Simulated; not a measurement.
# LuFe2O4, PBE: a self-consistent calculation at fixed positions

Program: an electronic-structure code (development build), plane waves with its own PAW datasets. The cell is strained, with displaced atoms. It was generated, and needn't be a real material.

## Input

Lengths are in Å, energies in eV and positions fractional. Keys for the starting density, mixing and convergence are left out.

```yaml
crystal:
  lattice:
    - [3.502083, 0.004515, -0.00333]
    - [-1.747131, 3.050364, -0.000531]
    - [-0.010764, -2.041289, 8.616882]
  atoms:
    - { symbol: Lu, position: [0.991493, 0.004112, 0.998137] }
    - { symbol: Fe, position: [0.217947, 0.422807, 0.643378] }
    - { symbol: Fe, position: [0.799882, 0.589687, 0.357475] }
    - { symbol: O, position: [0.13137, 0.255112, 0.383921] }
    - { symbol: O, position: [0.871338, 0.751901, 0.614313] }
    - { symbol: O, position: [0.296643, 0.58831, 0.876513] }
    - { symbol: O, position: [0.722094, 0.417453, 0.124078] }
kpoints:
  mp_grid: { grid: [6, 6, 2], shift: [0.5, 0.5, 0.5] }
magnetization:
  spin_polarized: false
scf:
  occupations: { method: cold, width: 0.1704 }
  lower_state_search: "off"
hamiltonian:
  pseudopotentials: { kind: paw }
  xc: pbe
basis:
  ecutwfc: 420
```

## Result

- Free energy: -25963.9624 eV per cell, -3709.1375 eV per atom (its zero depends on the PAW datasets)
- Energy extrapolated to zero smearing: -25963.9730 eV per cell
- Valence electrons: 81
- k-points at the start of the run: 36
- Spin: not polarised

Electrons near each atom are the smooth valence density's integral over a sphere (radii in Å: Lu 1.40, Fe 1.40, O 0.95). The spheres may overlap, only waves up to 11 Å⁻¹ are summed, and the values aren't ionic charges.

| Atom | Electrons |
|---|---|
| Lu 1 | 22.97 |
| Fe 2 | 15.64 |
| Fe 3 | 15.65 |
| O 4 | 5.57 |
| O 5 | 5.57 |
| O 6 | 5.69 |
| O 7 | 5.68 |

Long-wave Fourier components of the smooth valence density, as its integral over the cell times exp(-iG·r), in electrons:

| h k l | d, Å | Re | Im |
|---|---|---|---|
| 0 0 1 | 8.615 | 4.21 | 0.26 |
| 0 0 2 | 4.308 | 15.8 | 0.51 |
| 0 1 -1 | 3.032 | 24.3 | -0.90 |
| 1 0 0 | 3.019 | 27.0 | 0.66 |
| 1 -1 0 | 3.014 | 26.9 | 1.46 |
| 0 1 0 | 2.970 | -10.3 | 0.47 |
| 1 0 -1 | 2.962 | -11.4 | 2.26 |
| 1 -1 1 | 2.954 | -12.4 | 2.28 |
| 0 0 3 | 2.872 | 35.5 | 0.55 |
| 0 1 -2 | 2.762 | 27.0 | -1.09 |
| 1 0 1 | 2.749 | 25.2 | 0.06 |
| 1 -1 -1 | 2.748 | 24.6 | 0.70 |
| 0 1 1 | 2.627 | 22.1 | -0.80 |
| 1 0 -2 | 2.624 | 21.2 | 0.08 |

This state isn't known to be the ground state.
